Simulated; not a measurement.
# Cu2O2Cl2, PBE0: a self-consistent calculation at fixed positions

Program: an electronic-structure code (development build), plane waves with its own PAW datasets. The cell is a known structure type with other elements put in, at an estimated volume. It was generated, and needn't be a real material.

## Input

Lengths are in Å, energies in eV and positions fractional. Keys for the starting density, mixing and convergence are left out.

```yaml
crystal:
  lattice:
    - [3.56620796, 0.0, 0.0]
    - [0.0, 3.55635735, 0.0]
    - [0.0, 0.0, 7.55602729]
  atoms:
    - { symbol: Cu, position: [0.0, 0.5, 0.07], spin: 1.0 }
    - { symbol: Cu, position: [0.5, 0.0, 0.93], spin: 1.0 }
    - { symbol: O, position: [0.0, 0.0, 0.94], spin: 0.0 }
    - { symbol: O, position: [0.5, 0.5, 0.06], spin: 0.0 }
    - { symbol: Cl, position: [0.0, 0.0, 0.3], spin: 0.0 }
    - { symbol: Cl, position: [0.5, 0.5, 0.7], spin: 0.0 }
kpoints:
  mp_grid: { grid: [5, 5, 3], shift: [0, 0, 0] }
magnetization:
  spin_polarized: true
scf:
  occupations: { method: fermi_dirac }
hamiltonian:
  pseudopotentials: { kind: paw }
  xc: pbe0
basis:
  ecutwfc: 420
```

## Result

- Free energy: -16538.6255 eV per cell, -2756.4376 eV per atom (its zero depends on the PAW datasets)
- Energy extrapolated to zero smearing: -16538.6203 eV per cell
- Valence electrons: 64
- k-points at the start of the run: 18
- Spin: collinear
- Total spin moment of the cell: about 4.0 μB

Electrons near each atom are the smooth valence density's integral over a sphere (radii in Å: Cu 1.40, O 0.95, Cl 1.28). The spheres may overlap, only waves up to 11 Å⁻¹ are summed, and the values aren't ionic charges. The spin moments are the program's own, from other spheres that don't overlap.

| Atom | Electrons | Spin moment, μB |
|---|---|---|
| Cu 1 | 19.57 | 0.86 |
| Cu 2 | 19.57 | 0.86 |
| O 3 | 5.76 | 0.60 |
| O 4 | 5.76 | 0.60 |
| Cl 5 | 6.11 | 0.42 |
| Cl 6 | 6.11 | 0.42 |

Long-wave Fourier components of the smooth valence density, as its integral over the cell times exp(-iG·r), in electrons:

| h k l | d, Å | Re | Im |
|---|---|---|---|
| 0 0 1 | 7.556 | 39.2 | 0.00 |
| 0 0 2 | 3.778 | 19.8 | 0.00 |
| 1 0 1 | 3.225 | 0.00 | -16.4 |
| 1 0 -1 | 3.225 | 0.00 | 16.4 |
| 0 1 1 | 3.218 | 0.00 | 8.73 |
| 0 1 -1 | 3.218 | 0.00 | -8.73 |
| 1 0 2 | 2.593 | 0.00 | -12.1 |
| 1 0 -2 | 2.593 | 0.00 | 12.1 |
| 0 1 2 | 2.590 | 0.00 | 29.3 |
| 0 1 -2 | 2.590 | 0.00 | -29.3 |
| 0 0 3 | 2.519 | 14.2 | 0.00 |
| 1 1 0 | 2.518 | -13.7 | 0.00 |
| 1 -1 0 | 2.518 | -13.7 | 0.00 |
| 1 1 1 | 2.389 | -17.7 | 0.00 |

This state isn't known to be the ground state.
